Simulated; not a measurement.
# Eu2P2Au2, a composed functional: a self-consistent calculation at fixed positions

Program: an electronic-structure code (development build), plane waves with its own PAW datasets. The cell is a known structure type with other elements put in, at an estimated volume. It was generated, and needn't be a real material.

## Input

Lengths are in Å, energies in eV and positions fractional. Keys for the starting density, mixing and convergence are left out.

```yaml
crystal:
  lattice:
    - [2.198309, 3.807581, 0.0]
    - [-2.198309, 3.807581, 0.0]
    - [0.0, 0.0, 7.892687]
  atoms:
    - { symbol: Eu, position: [0.0, 0.0, 0.0] }
    - { symbol: Eu, position: [0.0, 0.0, 0.5] }
    - { symbol: P, position: [0.3333, 0.3334, 0.25] }
    - { symbol: P, position: [0.6666, 0.6667, 0.75] }
    - { symbol: Au, position: [0.3333, 0.3334, 0.75] }
    - { symbol: Au, position: [0.6666, 0.6667, 0.25] }
kpoints:
  mp_grid: { grid: [5, 5, 3], shift: [0.0, 0.0, 0.0] }
magnetization:
  spin_polarized: false
scf:
  occupations: { method: fermi_dirac }
  lower_state_search: "off"
hamiltonian:
  pseudopotentials: { kind: paw }
  xc: { exchange: { slater: 0.15, rpbe: 0.85 }, correlation: lyp }
basis:
  ecutwfc: 420
```

## Result

- Free energy: -45132.0052 eV per cell, -7522.0009 eV per atom (its zero depends on the PAW datasets)
- Energy extrapolated to zero smearing: -45131.3956 eV per cell
- Valence electrons: 82
- k-points at the start of the run: 18
- Spin: not polarised

Electrons near each atom are the smooth valence density's integral over a sphere (radii in Å: Eu 1.40, P 1.39, Au 1.40). The spheres may overlap, only waves up to 11 Å⁻¹ are summed, and the values aren't ionic charges.

| Atom | Electrons |
|---|---|
| Eu 1 | 14.74 |
| Eu 2 | 14.74 |
| P 3 | 4.59 |
| P 4 | 4.59 |
| Au 5 | 17.99 |
| Au 6 | 17.99 |

Long-wave Fourier components of the smooth valence density, as its integral over the cell times exp(-iG·r), in electrons:

| h k l | d, Å | Re | Im |
|---|---|---|---|
| 0 0 2 | 3.946 | -10.3 | 0.00 |
| 0 1 0 | 3.808 | 6.42 | 0.01 |
| 1 0 0 | 3.808 | 6.42 | -0.01 |
| 1 1 0 | 3.808 | 6.43 | 0.00 |
| 0 1 1 | 3.429 | 18.5 | -0.01 |
| 0 1 -1 | 3.429 | -18.5 | 0.01 |
| 1 0 1 | 3.429 | 18.5 | 0.01 |
| 1 0 -1 | 3.429 | -18.5 | -0.01 |
| 1 1 1 | 3.429 | -18.5 | 0.00 |
| 1 1 -1 | 3.429 | 18.5 | 0.00 |
| 0 1 2 | 2.740 | 29.8 | 0.00 |
| 0 1 -2 | 2.740 | 29.8 | 0.00 |
| 1 0 2 | 2.740 | 29.8 | 0.00 |
| 1 0 -2 | 2.740 | 29.8 | 0.00 |

A later search on this cell and these settings reached a state 6.2 meV per atom lower, so the state above isn't the ground state.
